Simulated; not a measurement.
# Ru2Se2, PBE with spin-orbit coupling: a self-consistent calculation at fixed positions

Program: an electronic-structure code (development build), plane waves with its own PAW datasets. The cell is a known structure type with other elements put in, then strained and with its atoms displaced. It was generated, and needn't be a real material.

## Input

Lengths are in Å, energies in eV and positions fractional. Keys for the starting density, mixing and convergence are left out.

```yaml
crystal:
  lattice:
    - [1.821726, 3.113384, -0.081431]
    - [-1.806169, 3.104402, -0.039127]
    - [-0.057844, -0.095174, 5.047604]
  atoms:
    - { symbol: Ru, position: [0.000194, 0.005349, 0.996417] }
    - { symbol: Ru, position: [0.973441, 0.041531, 0.500621] }
    - { symbol: Se, position: [0.339194, 0.327747, 0.262547] }
    - { symbol: Se, position: [0.657026, 0.675374, 0.746173] }
kpoints:
  mp_grid: { grid: [6, 6, 4], shift: [0.5, 0.0, 0.5] }
magnetization:
  noncollinear: true
  spin_orbit: true
scf:
  occupations: { method: fermi_dirac }
hamiltonian:
  pseudopotentials: { kind: paw_fr }
  xc: pbe
basis:
  ecutwfc: 420
```

## Result

- Free energy: -22697.2213 eV per cell, -5674.3053 eV per atom (its zero depends on the PAW datasets)
- Energy extrapolated to zero smearing: -22697.1673 eV per cell
- Valence electrons: 64
- k-points at the start of the run: 72
- Spin: spinor wavefunctions, with every site's spin moment under 0.01 μB

Electrons near each atom are the smooth valence density's integral over a sphere (radii in Å: Ru 1.40, Se 1.40). The spheres may overlap, only waves up to 11 Å⁻¹ are summed, and the values aren't ionic charges.

| Atom | Electrons |
|---|---|
| Ru 1 | 15.79 |
| Ru 2 | 15.96 |
| Se 3 | 15.75 |
| Se 4 | 15.76 |

Long-wave Fourier components of the smooth valence density, as its integral over the cell times exp(-iG·r), in electrons:

| h k l | d, Å | Re | Im |
|---|---|---|---|
| 0 0 1 | 5.044 | -1.40 | 0.39 |
| 1 0 0 | 3.139 | 7.99 | 1.54 |
| 0 1 0 | 3.127 | 9.54 | -2.86 |
| 1 1 0 | 3.107 | 8.98 | -1.32 |
| 1 0 -1 | 2.713 | 17.7 | -1.05 |
| 1 1 -1 | 2.692 | -16.9 | -0.21 |
| 0 1 1 | 2.658 | -16.9 | 2.83 |
| 0 1 -1 | 2.657 | 18.4 | 2.06 |
| 1 0 1 | 2.619 | -15.9 | -0.96 |
| 1 1 1 | 2.602 | 17.5 | 0.29 |
| 0 0 2 | 2.522 | -2.77 | 1.36 |
| 1 0 -2 | 2.005 | 18.6 | 1.22 |
| 1 1 -2 | 1.996 | 20.6 | -0.46 |
| 0 1 2 | 1.964 | 19.4 | -1.97 |

This state isn't known to be the ground state.
